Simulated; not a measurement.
# Ca2IP, a composed functional: a self-consistent calculation at fixed positions

Program: an electronic-structure code (development build), plane waves with its own PAW datasets. The cell matches entry 1538036 of the Crystallography Open Database, at 0.974 times its volume per atom.

## Input

Lengths are in Å, energies in eV and positions fractional. Keys for the starting density, mixing and convergence are left out.

```yaml
crystal:
  lattice:
    - [4.272263, 0.0, 0.0]
    - [-2.136132, 3.699889, 0.0]
    - [-2.136132, 1.233296, 7.331907]
  atoms:
    - { symbol: Ca, position: [0.2297, 0.7703, 0.6891] }
    - { symbol: Ca, position: [0.7703, 0.2297, 0.3109] }
    - { symbol: I, position: [0.0, 0.0, 0.0] }
    - { symbol: P, position: [0.5, 0.5, 0.5] }
kpoints:
  mp_grid: { grid: [5, 5, 3], shift: [0.0, 0.0, 0.5] }
magnetization:
  spin_polarized: false
scf:
  occupations: { method: fermi_dirac }
  lower_state_search: "off"
hamiltonian:
  pseudopotentials: { kind: paw }
  xc:
    exchange: { pbe: { weight: 1.0, kappa: 0.798, mu: 0.1929 } }
    correlation: pbe
basis:
  ecutwfc: 420
```

## Result

- Free energy: -11864.3192 eV per cell, -2966.0798 eV per atom (its zero depends on the PAW datasets)
- Energy extrapolated to zero smearing: -11864.3192 eV per cell
- Valence electrons: 42
- k-points at the start of the run: 24
- Spin: not polarised

Electrons near each atom are the smooth valence density's integral over a sphere (radii in Å: Ca 1.40, I 1.40, P 1.39). The spheres may overlap, only waves up to 11 Å⁻¹ are summed, and the values aren't ionic charges.

| Atom | Electrons |
|---|---|
| Ca 1 | 8.46 |
| Ca 2 | 8.46 |
| I 3 | 15.15 |
| P 4 | 4.57 |

Long-wave Fourier components of the smooth valence density, as its integral over the cell times exp(-iG·r), in electrons:

| h k l | d, Å | Re | Im |
|---|---|---|---|
| 0 0 1 | 7.332 | 4.35 | 0.00 |
| 0 0 2 | 3.666 | 5.21 | 0.00 |
| 0 1 0 | 3.649 | 10.7 | 0.00 |
| 1 0 0 | 3.649 | 10.7 | 0.00 |
| 1 -1 -1 | 3.649 | 10.7 | 0.00 |
| 1 0 -1 | 3.507 | 1.81 | 0.00 |
| 1 -1 0 | 3.507 | 1.81 | 0.00 |
| 0 1 1 | 3.507 | 1.81 | 0.00 |
| 0 1 -1 | 3.070 | 22.2 | 0.00 |
| 1 0 1 | 3.070 | 22.2 | 0.00 |
| 1 -1 -2 | 3.070 | 22.2 | 0.00 |
| 1 0 -2 | 2.832 | 14.5 | 0.00 |
| 1 -1 1 | 2.832 | 14.5 | 0.00 |
| 0 1 2 | 2.832 | 14.5 | 0.00 |

This state isn't known to be the ground state.
